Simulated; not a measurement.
# O7Ge2Hg4, r2SCAN: a self-consistent calculation at fixed positions

Program: an electronic-structure code (development build), plane waves with its own PAW datasets. The cell is a crystal's, with a point defect. It was generated, and needn't be a real material.

## Input

Lengths are in Å, energies in eV and positions fractional. Keys for the starting density, mixing and convergence are left out.

```yaml
crystal:
  lattice:
    - [-3.292981, 5.261936, 0.031165]
    - [3.259111, 0.012673, 5.726408]
    - [3.250563, 5.235503, 0.016607]
  atoms:
    - { symbol: O, position: [0.251884, 0.06003, 0.170365] }
    - { symbol: O, position: [0.812339, 0.120649, 0.187617] }
    - { symbol: O, position: [0.264989, 0.433419, 0.770476] }
    - { symbol: O, position: [0.171864, 0.426474, 0.301672] }
    - { symbol: O, position: [0.684448, 0.939748, 0.815434] }
    - { symbol: O, position: [0.278137, 0.936774, 0.733328] }
    - { symbol: O, position: [0.809987, 0.54939, 0.736199] }
    - { symbol: Ge, position: [0.167423, 0.251613, 0.126859] }
    - { symbol: Ge, position: [0.884626, 0.728456, 0.892466] }
    - { symbol: Hg, position: [0.460628, 0.274577, 0.435452] }
    - { symbol: Hg, position: [0.793233, 0.240458, 0.813044] }
    - { symbol: Hg, position: [0.546622, 0.736367, 0.55224] }
    - { symbol: Hg, position: [0.215085, 0.764292, 0.191058] }
kpoints:
  mp_grid: { grid: [4, 3, 4], shift: [0.0, 0.5, 0.0] }
magnetization:
  spin_polarized: false
scf:
  occupations: { method: fermi_dirac }
  lower_state_search: "off"
hamiltonian:
  pseudopotentials: { kind: paw }
  xc: r2scan
basis:
  ecutwfc: 500
```

## Result

- Free energy: -67884.8617 eV per cell, -5221.9124 eV per atom (its zero depends on the PAW datasets)
- Energy extrapolated to zero smearing: -67884.8600 eV per cell
- Valence electrons: 150
- k-points at the start of the run: 26
- Spin: not polarised

Electrons near each atom are the smooth valence density's integral over a sphere (radii in Å: O 0.95, Ge 1.40, Hg 1.40). The spheres may overlap, only waves up to 11 Å⁻¹ are summed, and the values aren't ionic charges.

| Atom | Electrons |
|---|---|
| O 1 | 6.14 |
| O 2 | 5.58 |
| O 3 | 5.74 |
| O 4 | 5.72 |
| O 5 | 5.65 |
| O 6 | 5.59 |
| O 7 | 5.77 |
| Ge 8 | 15.26 |
| Ge 9 | 13.10 |
| Hg 10 | 18.48 |
| Hg 11 | 19.01 |
| Hg 12 | 18.71 |
| Hg 13 | 18.84 |

Long-wave Fourier components of the smooth valence density, as its integral over the cell times exp(-iG·r), in electrons:

| h k l | d, Å | Re | Im |
|---|---|---|---|
| 0 1 0 | 5.734 | 0.87 | -4.73 |
| 1 0 1 | 5.248 | -5.95 | -1.67 |
| 1 0 0 | 5.029 | -6.30 | -7.58 |
| 1 -1 0 | 4.996 | -3.15 | 2.30 |
| 0 1 1 | 4.985 | 2.31 | -6.26 |
| 0 0 1 | 4.981 | 3.71 | 3.88 |
| 1 1 1 | 3.889 | 11.2 | -2.94 |
| 1 -1 1 | 3.854 | -12.7 | -5.86 |
| 1 -1 -1 | 3.272 | -4.73 | 1.54 |
| 1 1 0 | 3.165 | -2.31 | 0.49 |
| 0 2 1 | 3.146 | -1.28 | 2.99 |
| 0 1 -1 | 3.143 | 15.8 | 2.81 |
| 1 -2 0 | 3.140 | -11.3 | 2.92 |
| 2 0 1 | 2.997 | -55.2 | 2.64 |

This state isn't known to be the ground state.
